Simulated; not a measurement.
# Cs2Pt6Se4, r2SCAN: a self-consistent calculation at fixed positions

Program: an electronic-structure code (development build), plane waves with its own PAW datasets. The cell is a known structure type with other elements put in, at an estimated volume. It was generated, and needn't be a real material.

## Input

Lengths are in Å, energies in eV and positions fractional. Keys for the starting density, mixing and convergence are left out.

```yaml
crystal:
  lattice:
    - [0.0, 4.334875, 0.0]
    - [8.170962, -2.167438, 0.0]
    - [3.413824, 0.0, -8.19715]
  atoms:
    - { symbol: Cs, position: [0.1369, 0.2738, 0.9542] }
    - { symbol: Cs, position: [0.8631, 0.7262, 0.0458] }
    - { symbol: Pt, position: [0.5903, 0.1806, 0.3615] }
    - { symbol: Pt, position: [0.4097, 0.8194, 0.6385] }
    - { symbol: Se, position: [0.522, 0.044, 0.7704] }
    - { symbol: Se, position: [0.478, 0.956, 0.2296] }
    - { symbol: Pt, position: [0.0566, 0.1132, 0.6005] }
    - { symbol: Pt, position: [0.9434, 0.8868, 0.3995] }
    - { symbol: Se, position: [0.1945, 0.389, 0.3152] }
    - { symbol: Se, position: [0.8055, 0.611, 0.6848] }
    - { symbol: Pt, position: [0.6891, 0.3782, 0.5585] }
    - { symbol: Pt, position: [0.3109, 0.6218, 0.4415] }
kpoints:
  mp_grid: { grid: [4, 3, 3], shift: [0.0, 0.0, 0.5] }
magnetization:
  spin_polarized: false
scf:
  occupations: { method: fermi_dirac }
  lower_state_search: "off"
hamiltonian:
  pseudopotentials: { kind: paw }
  xc: r2scan
basis:
  ecutwfc: 500
```

## Result

- Free energy: -108508.3592 eV per cell, -9042.3633 eV per atom (its zero depends on the PAW datasets)
- Energy extrapolated to zero smearing: -108508.2172 eV per cell
- Valence electrons: 190
- k-points at the start of the run: 19
- Spin: not polarised

Electrons near each atom are the smooth valence density's integral over a sphere (radii in Å: Cs 1.40, Pt 1.40, Se 1.40). The spheres may overlap, only waves up to 11 Å⁻¹ are summed, and the values aren't ionic charges.

| Atom | Electrons |
|---|---|
| Cs 1 | 6.71 |
| Cs 2 | 6.71 |
| Pt 3 | 16.91 |
| Pt 4 | 16.91 |
| Se 5 | 15.12 |
| Se 6 | 15.12 |
| Pt 7 | 16.91 |
| Pt 8 | 16.91 |
| Se 9 | 15.01 |
| Se 10 | 15.01 |
| Pt 11 | 16.88 |
| Pt 12 | 16.88 |

Long-wave Fourier components of the smooth valence density, as its integral over the cell times exp(-iG·r), in electrons:

| h k l | d, Å | Re | Im |
|---|---|---|---|
| 0 0 1 | 8.197 | -73.5 | 0.00 |
| 0 1 0 | 7.543 | 18.8 | 0.00 |
| 0 1 1 | 7.067 | -3.56 | 0.00 |
| 0 1 -1 | 4.720 | 11.1 | 0.00 |
| 0 1 2 | 4.375 | -8.41 | 0.00 |
| 1 -1 0 | 4.166 | -17.9 | 0.00 |
| 1 0 0 | 4.166 | -17.9 | 0.00 |
| 0 0 2 | 4.099 | -10.6 | 0.00 |
| 0 2 1 | 4.072 | 24.8 | 0.00 |
| 1 -1 -1 | 3.884 | -12.9 | 0.00 |
| 1 0 1 | 3.884 | -12.9 | 0.00 |
| 0 2 0 | 3.772 | 5.20 | 0.00 |
| 1 0 -1 | 3.564 | 17.0 | 0.00 |
| 1 -1 1 | 3.564 | 17.0 | 0.00 |

This state isn't known to be the ground state.
